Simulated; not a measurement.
# SbMgCo, PBE: a self-consistent calculation at fixed positions

Program: an electronic-structure code (development build), plane waves with its own PAW datasets. The cell is a known structure type with other elements put in, then strained and with its atoms displaced. It was generated, and needn't be a real material.

## Input

Lengths are in Å, energies in eV and positions fractional. Keys for the starting density, mixing and convergence are left out.

```yaml
crystal:
  lattice:
    - [0.000155, 3.07696, 3.076644]
    - [3.076594, 0.000112, 3.076687]
    - [3.076804, 3.077213, -9.8e-05]
  atoms:
    - { symbol: Sb, position: [0.025838, 0.019754, 0.012406] }
    - { symbol: Mg, position: [0.456643, 0.468153, 0.566262] }
    - { symbol: Co, position: [0.307838, 0.16252, 0.194915] }
kpoints:
  mp_grid: { grid: [5, 5, 5], shift: [0.0, 0.0, 0.0] }
magnetization:
  spin_polarized: false
scf:
  occupations: { method: fermi_dirac }
  lower_state_search: "off"
hamiltonian:
  pseudopotentials: { kind: paw }
  xc: pbe
basis:
  ecutwfc: 420
```

## Result

- Free energy: -13533.5924 eV per cell, -4511.1975 eV per atom (its zero depends on the PAW datasets)
- Energy extrapolated to zero smearing: -13533.5469 eV per cell
- Valence electrons: 42
- k-points at the start of the run: 63
- Spin: not polarised

Electrons near each atom are the smooth valence density's integral over a sphere (radii in Å: Sb 1.40, Mg 1.40, Co 1.39). The spheres may overlap, only waves up to 11 Å⁻¹ are summed, and the values aren't ionic charges.

| Atom | Electrons |
|---|---|
| Sb 1 | 13.38 |
| Mg 2 | 9.23 |
| Co 3 | 17.06 |

Long-wave Fourier components of the smooth valence density, as its integral over the cell times exp(-iG·r), in electrons:

| h k l | d, Å | Re | Im |
|---|---|---|---|
| 0 0 1 | 3.553 | 7.80 | -10.5 |
| 1 1 1 | 3.553 | -5.24 | 7.76 |
| 0 1 0 | 3.553 | 9.73 | -14.4 |
| 1 0 0 | 3.553 | -2.28 | -16.5 |
| 1 0 1 | 3.077 | 3.05 | -3.01 |
| 1 1 0 | 3.077 | 2.43 | -1.68 |
| 0 1 1 | 3.077 | 7.90 | -13.4 |
| 1 1 2 | 2.176 | 17.9 | 3.03 |
| 0 1 -1 | 2.176 | 21.4 | 5.22 |
| 2 1 1 | 2.176 | 21.3 | 0.52 |
| 1 0 -1 | 2.176 | 18.8 | -3.37 |
| 1 -1 0 | 2.175 | 18.8 | -7.92 |
| 1 2 1 | 2.175 | 16.3 | 7.58 |
| 1 0 2 | 1.856 | -2.46 | 9.66 |

This state isn't known to be the ground state.
